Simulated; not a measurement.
# Ti2Ge2Eu2, PBE: a self-consistent calculation at fixed positions

Program: an electronic-structure code (development build), plane waves with its own PAW datasets. The cell is a known structure type with other elements put in, then strained and with its atoms displaced. It was generated, and needn't be a real material.

## Input

Lengths are in Å, energies in eV and positions fractional. Keys for the starting density, mixing and convergence are left out.

```yaml
crystal:
  lattice:
    - [0.004532, 4.101249, 0.004366]
    - [4.112077, 0.004532, -0.016773]
    - [2.090177, 2.044593, -7.734647]
  atoms:
    - { symbol: Ti, position: [0.521177, 0.990538, 0.000782] }
    - { symbol: Ti, position: [0.033876, 0.551799, 0.989006] }
    - { symbol: Ge, position: [0.151246, 0.185313, 0.736381] }
    - { symbol: Ge, position: [0.85773, 0.896163, 0.275393] }
    - { symbol: Eu, position: [0.294422, 0.325537, 0.348138] }
    - { symbol: Eu, position: [0.658652, 0.658099, 0.634126] }
kpoints:
  mp_grid: { grid: [5, 5, 3], shift: [0.5, 0.5, 0.0] }
magnetization:
  spin_polarized: false
scf:
  occupations: { method: fermi_dirac }
  lower_state_search: "off"
hamiltonian:
  pseudopotentials: { kind: paw }
  xc: pbe
basis:
  ecutwfc: 420
```

## Result

- Free energy: -31111.6648 eV per cell, -5185.2775 eV per atom (its zero depends on the PAW datasets)
- Energy extrapolated to zero smearing: -31110.7925 eV per cell
- Valence electrons: 86
- k-points at the start of the run: 38
- Spin: not polarised

Electrons near each atom are the smooth valence density's integral over a sphere (radii in Å: Ti 1.40, Ge 1.40, Eu 1.40). The spheres may overlap, only waves up to 11 Å⁻¹ are summed, and the values aren't ionic charges.

| Atom | Electrons |
|---|---|
| Ti 1 | 10.74 |
| Ti 2 | 10.76 |
| Ge 3 | 13.13 |
| Ge 4 | 13.11 |
| Eu 5 | 14.84 |
| Eu 6 | 14.86 |

Long-wave Fourier components of the smooth valence density, as its integral over the cell times exp(-iG·r), in electrons:

| h k l | d, Å | Re | Im |
|---|---|---|---|
| 0 0 1 | 7.728 | -0.30 | -0.24 |
| 0 1 1 | 3.982 | 6.77 | -2.79 |
| 1 0 0 | 3.966 | 3.57 | -2.52 |
| 0 1 0 | 3.966 | 1.74 | -0.73 |
| 1 0 1 | 3.962 | 5.35 | -3.31 |
| 0 0 2 | 3.864 | -9.43 | 2.15 |
| 0 1 2 | 3.227 | 4.25 | 10.2 |
| 1 0 -1 | 3.212 | 1.90 | 0.52 |
| 1 0 2 | 3.205 | 3.61 | 7.29 |
| 0 1 -1 | 3.201 | 3.72 | 7.17 |
| 1 1 1 | 2.907 | 22.6 | 2.41 |
| 1 -1 0 | 2.901 | 23.1 | 6.65 |
| 1 1 2 | 2.725 | -23.6 | -0.43 |
| 1 -1 -1 | 2.722 | -27.8 | -0.21 |

This state isn't known to be the ground state.
